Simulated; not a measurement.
# Ga2Au2Li3, PBE: a self-consistent calculation at fixed positions

Program: an electronic-structure code (development build), plane waves with its own PAW datasets. The cell is a crystal's, with a point defect. It was generated, and needn't be a real material.

## Input

Lengths are in Å, energies in eV and positions fractional. Keys for the starting density, mixing and convergence are left out.

```yaml
crystal:
  lattice:
    - [-3.025228, 6.060396, 3.072394]
    - [3.031117, -0.008534, 3.095351]
    - [3.029837, 3.036129, -0.007253]
  atoms:
    - { symbol: Ga, position: [0.998812, 0.053837, 0.986855] }
    - { symbol: Ga, position: [0.514667, 0.619062, 0.953898] }
    - { symbol: Au, position: [0.330829, 0.081686, 0.709104] }
    - { symbol: Au, position: [0.867322, 0.584253, 0.732671] }
    - { symbol: Li, position: [0.774427, 0.224707, 0.518675] }
    - { symbol: Li, position: [0.112585, 0.297338, 0.297751] }
    - { symbol: Li, position: [0.603102, 0.930048, 0.219399] }
kpoints:
  mp_grid: { grid: [3, 5, 5], shift: [0.5, 0.0, 0.0] }
magnetization:
  spin_polarized: false
scf:
  occupations: { method: fermi_dirac, width: 0.0183 }
  lower_state_search: "off"
hamiltonian:
  pseudopotentials: { kind: paw }
  xc: pbe
basis:
  ecutwfc: 420
```

## Result

- Free energy: -34480.1552 eV per cell, -4925.7365 eV per atom (its zero depends on the PAW datasets)
- Energy extrapolated to zero smearing: -34480.1539 eV per cell
- Valence electrons: 73
- k-points at the start of the run: 38
- Spin: not polarised

Electrons near each atom are the smooth valence density's integral over a sphere (radii in Å: Ga 1.40, Au 1.40, Li 1.40). The spheres may overlap, only waves up to 11 Å⁻¹ are summed, and the values aren't ionic charges.

| Atom | Electrons |
|---|---|
| Ga 1 | 12.38 |
| Ga 2 | 12.14 |
| Au 3 | 17.93 |
| Au 4 | 18.03 |
| Li 5 | 3.14 |
| Li 6 | 2.92 |
| Li 7 | 2.89 |

Long-wave Fourier components of the smooth valence density, as its integral over the cell times exp(-iG·r), in electrons:

| h k l | d, Å | Re | Im |
|---|---|---|---|
| 1 0 0 | 7.030 | 3.60 | 1.37 |
| 0 1 0 | 3.724 | 3.91 | 0.48 |
| 1 0 1 | 3.672 | 0.91 | 2.35 |
| 0 1 1 | 3.661 | -1.93 | 4.21 |
| 1 -1 0 | 3.532 | 12.2 | -12.6 |
| 0 0 1 | 3.530 | 12.1 | 26.0 |
| 1 1 1 | 3.519 | 30.3 | -24.7 |
| 2 0 0 | 3.515 | 10.0 | 19.4 |
| 1 1 0 | 3.093 | -8.30 | -20.4 |
| 2 0 1 | 3.035 | -3.30 | -10.5 |
| 1 -1 -1 | 3.029 | -7.04 | 11.6 |
| 1 0 -1 | 2.808 | -0.74 | 0.67 |
| 2 1 1 | 2.803 | 0.61 | -5.03 |
| 2 -1 0 | 2.788 | -1.88 | -7.71 |

This state isn't known to be the ground state.
